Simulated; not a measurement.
# Bi4Ce2Au2, r2SCAN: a self-consistent calculation at fixed positions

Program: an electronic-structure code (development build), plane waves with its own PAW datasets. The cell is strained, with displaced atoms. It was generated, and needn't be a real material.

## Input

Lengths are in Å, energies in eV and positions fractional. Keys for the starting density, mixing and convergence are left out.

```yaml
crystal:
  lattice:
    - [4.551891, 0.074688, 0.011101]
    - [0.074688, 4.521552, -0.033319]
    - [0.023836, -0.071544, 9.530208]
  atoms:
    - { symbol: Bi, position: [0.288135, 0.26072, 0.837229] }
    - { symbol: Bi, position: [0.746319, 0.718213, 0.221863] }
    - { symbol: Ce, position: [0.714835, 0.779923, 0.7429], spin: 1.0 }
    - { symbol: Ce, position: [0.251667, 0.322707, 0.242371], spin: -1.0 }
    - { symbol: Bi, position: [0.823442, 0.279094, 0.50305] }
    - { symbol: Bi, position: [0.266803, 0.720107, 0.521074] }
    - { symbol: Au, position: [0.708588, 0.280069, 0.018874] }
    - { symbol: Au, position: [0.241176, 0.825608, 0.96284] }
kpoints:
  mp_grid: { grid: [4, 4, 2], shift: [0.5, 0.5, 0.5] }
magnetization:
  spin_polarized: true
scf:
  occupations: { method: fermi_dirac }
hamiltonian:
  pseudopotentials: { kind: paw }
  xc: r2scan
basis:
  ecutwfc: 500
```

## Result

- Free energy: -89151.9710 eV per cell, -11143.9964 eV per atom (its zero depends on the PAW datasets)
- Energy extrapolated to zero smearing: -89151.8878 eV per cell
- Valence electrons: 122
- k-points at the start of the run: 16
- Spin: collinear
- Total spin moment of the cell: about 0.1 μB

Electrons near each atom are the smooth valence density's integral over a sphere (radii in Å: Bi 1.40, Ce 1.40, Au 1.40). The spheres may overlap, only waves up to 11 Å⁻¹ are summed, and the values aren't ionic charges. The spin moments are the program's own, from other spheres that don't overlap.

| Atom | Electrons | Spin moment, μB |
|---|---|---|
| Bi 1 | 13.33 | 0.00 |
| Bi 2 | 13.06 | 0.02 |
| Ce 3 | 9.46 | 0.87 |
| Ce 4 | 9.46 | -0.78 |
| Bi 5 | 13.03 | 0.00 |
| Bi 6 | 13.07 | 0.01 |
| Au 7 | 18.03 | 0.00 |
| Au 8 | 18.16 | 0.00 |

Long-wave Fourier components of the smooth valence density, as its integral over the cell times exp(-iG·r), in electrons:

| h k l | d, Å | Re | Im |
|---|---|---|---|
| 0 0 1 | 9.529 | 17.4 | 2.30 |
| 0 0 2 | 4.765 | 19.6 | 4.57 |
| 1 0 0 | 4.550 | -3.96 | -1.43 |
| 0 1 0 | 4.519 | -4.87 | -0.92 |
| 1 0 1 | 4.114 | 3.66 | -6.06 |
| 0 1 -1 | 4.107 | 6.57 | -13.1 |
| 1 0 -1 | 4.098 | -19.1 | -0.47 |
| 0 1 1 | 4.060 | 6.72 | 1.65 |
| 0 1 -2 | 3.304 | -1.57 | -10.7 |
| 1 0 2 | 3.299 | 20.0 | -4.49 |
| 1 0 -2 | 3.282 | -14.3 | -3.66 |
| 1 1 0 | 3.261 | 13.2 | -5.84 |
| 0 1 2 | 3.255 | 7.47 | -2.95 |
| 0 0 3 | 3.176 | -7.82 | 15.3 |

This state isn't known to be the ground state. An open f shell has many self-consistent states, and a run often ends in a higher one.
